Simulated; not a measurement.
# DyO6P3H3, r2SCAN: a self-consistent calculation at fixed positions

Program: an electronic-structure code (development build), plane waves with its own PAW datasets. The cell is a known structure type with other elements put in, at an estimated volume. It was generated, and needn't be a real material.

## Input

Lengths are in Å, energies in eV and positions fractional. Keys for the starting density, mixing and convergence are left out.

```yaml
crystal:
  lattice:
    - [5.592386, 3.228763, 1.418917]
    - [-5.592386, 3.228763, 1.418917]
    - [0.0, -6.457536, 1.418917]
  atoms:
    - { symbol: Dy, position: [0.06803, 0.06803, 0.06803] }
    - { symbol: O, position: [0.1817, 0.1818, 0.785] }
    - { symbol: O, position: [0.785, 0.1817, 0.1818] }
    - { symbol: O, position: [0.1818, 0.785, 0.1817] }
    - { symbol: O, position: [0.4791, 0.4792, 0.7302] }
    - { symbol: O, position: [0.7302, 0.4791, 0.4792] }
    - { symbol: O, position: [0.4792, 0.7302, 0.4791] }
    - { symbol: P, position: [0.4575, 0.4574, 0.9191] }
    - { symbol: P, position: [0.9191, 0.4575, 0.4574] }
    - { symbol: P, position: [0.4574, 0.9191, 0.4575] }
    - { symbol: H, position: [0.693896, 0.693796, 0.213875] }
    - { symbol: H, position: [0.213875, 0.693896, 0.693796] }
    - { symbol: H, position: [0.693796, 0.213875, 0.693896] }
kpoints:
  mp_grid: { grid: [5, 5, 5], shift: [0.0, 0.0, 0.0] }
magnetization:
  spin_polarized: false
scf:
  occupations: { method: tetrahedron }
hamiltonian:
  pseudopotentials: { kind: paw }
  xc: r2scan
basis:
  ecutwfc: 500
```

## Result

- Free energy: -16343.8246 eV per cell, -1257.2173 eV per atom (its zero depends on the PAW datasets)
- Valence electrons: 74
- k-points at the start of the run: 23
- Spin: not polarised

Electrons near each atom are the smooth valence density's integral over a sphere (radii in Å: Dy 1.40, O 0.95, P 1.39, H 0.66). The spheres may overlap, only waves up to 11 Å⁻¹ are summed, and the values aren't ionic charges.

| Atom | Electrons |
|---|---|
| Dy 1 | 17.69 |
| O 2 | 6.12 |
| O 3 | 6.12 |
| O 4 | 6.12 |
| O 5 | 6.08 |
| O 6 | 6.08 |
| O 7 | 6.08 |
| P 8 | 9.60 |
| P 9 | 9.60 |
| P 10 | 9.60 |
| H 11 | 0.99 |
| H 12 | 0.99 |
| H 13 | 0.99 |

Long-wave Fourier components of the smooth valence density, as its integral over the cell times exp(-iG·r), in electrons:

| h k l | d, Å | Re | Im |
|---|---|---|---|
| 0 1 -1 | 5.592 | 14.9 | 0.00 |
| 1 0 -1 | 5.592 | 14.9 | 0.00 |
| 1 -1 0 | 5.592 | 14.9 | 0.00 |
| 0 1 0 | 3.897 | 4.96 | -6.00 |
| 0 0 1 | 3.897 | 4.96 | -6.00 |
| 1 0 0 | 3.897 | 4.96 | -6.00 |
| 1 1 -2 | 3.229 | -0.34 | -0.50 |
| 1 -2 1 | 3.229 | -0.34 | -0.50 |
| 2 -1 -1 | 3.229 | -0.34 | 0.50 |
| 1 1 -1 | 3.197 | 15.2 | 10.2 |
| 1 -1 1 | 3.197 | 15.2 | 10.2 |
| 1 -1 -1 | 3.197 | 15.2 | -10.2 |
| 0 2 -2 | 2.796 | 20.3 | 0.02 |
| 2 0 -2 | 2.796 | 20.3 | -0.02 |

This state isn't known to be the ground state.
